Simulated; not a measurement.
# Zn6P4, PBE: a self-consistent calculation at fixed positions

Program: an electronic-structure code (development build), plane waves with its own PAW datasets. The cell is strained, with displaced atoms. It was generated, and needn't be a real material.

## Input

Lengths are in Å, energies in eV and positions fractional. Keys for the starting density, mixing and convergence are left out.

```yaml
crystal:
  lattice:
    - [5.656509, 0.012843, 0.000769]
    - [0.012843, 5.657422, 0.010092]
    - [0.000769, 0.010092, 5.636303]
  atoms:
    - { symbol: Zn, position: [0.018487, 0.464203, 0.491462] }
    - { symbol: Zn, position: [0.033634, 0.488246, 0.988137] }
    - { symbol: Zn, position: [0.467576, 0.005682, 0.479707] }
    - { symbol: Zn, position: [0.988944, 0.982822, 0.518227] }
    - { symbol: Zn, position: [0.524621, 0.002402, 0.035663] }
    - { symbol: Zn, position: [0.523392, 0.485934, 0.020641] }
    - { symbol: P, position: [0.239848, 0.251289, 0.26778] }
    - { symbol: P, position: [0.238992, 0.738747, 0.749112] }
    - { symbol: P, position: [0.782126, 0.765857, 0.213139] }
    - { symbol: P, position: [0.739188, 0.250786, 0.751133] }
kpoints:
  mp_grid: { grid: [3, 3, 3], shift: [0.5, 0.5, 0.0] }
magnetization:
  spin_polarized: false
scf:
  occupations: { method: fermi_dirac, width: 0.1301 }
  lower_state_search: "off"
hamiltonian:
  pseudopotentials: { kind: paw }
  xc: pbe
basis:
  ecutwfc: 420
```

## Result

- Free energy: -22936.1649 eV per cell, -2293.6165 eV per atom (its zero depends on the PAW datasets)
- Energy extrapolated to zero smearing: -22936.1250 eV per cell
- Valence electrons: 92
- k-points at the start of the run: 14
- Spin: not polarised

Electrons near each atom are the smooth valence density's integral over a sphere (radii in Å: Zn 1.40, P 1.39). The spheres may overlap, only waves up to 11 Å⁻¹ are summed, and the values aren't ionic charges.

| Atom | Electrons |
|---|---|
| Zn 1 | 11.48 |
| Zn 2 | 11.45 |
| Zn 3 | 11.38 |
| Zn 4 | 11.40 |
| Zn 5 | 11.44 |
| Zn 6 | 11.33 |
| P 7 | 4.94 |
| P 8 | 4.65 |
| P 9 | 4.68 |
| P 10 | 4.65 |

Long-wave Fourier components of the smooth valence density, as its integral over the cell times exp(-iG·r), in electrons:

| h k l | d, Å | Re | Im |
|---|---|---|---|
| 0 1 0 | 5.657 | 0.32 | -3.46 |
| 1 0 0 | 5.657 | 1.14 | -1.72 |
| 0 0 1 | 5.636 | 0.23 | -3.48 |
| 1 1 0 | 4.009 | -18.6 | 2.69 |
| 0 1 1 | 4.000 | -19.5 | -1.01 |
| 1 0 1 | 3.993 | -18.5 | 9.31 |
| 1 0 -1 | 3.992 | -18.8 | -0.87 |
| 1 -1 0 | 3.991 | -17.9 | 2.07 |
| 0 1 -1 | 3.986 | -18.5 | 2.41 |
| 1 1 1 | 3.271 | -0.15 | 14.3 |
| 1 1 -1 | 3.263 | 0.29 | -7.93 |
| 1 -1 -1 | 3.261 | -0.06 | 6.74 |
| 1 -1 1 | 3.253 | -0.30 | -4.65 |
| 0 2 0 | 2.829 | 41.3 | 7.22 |

This state isn't known to be the ground state.
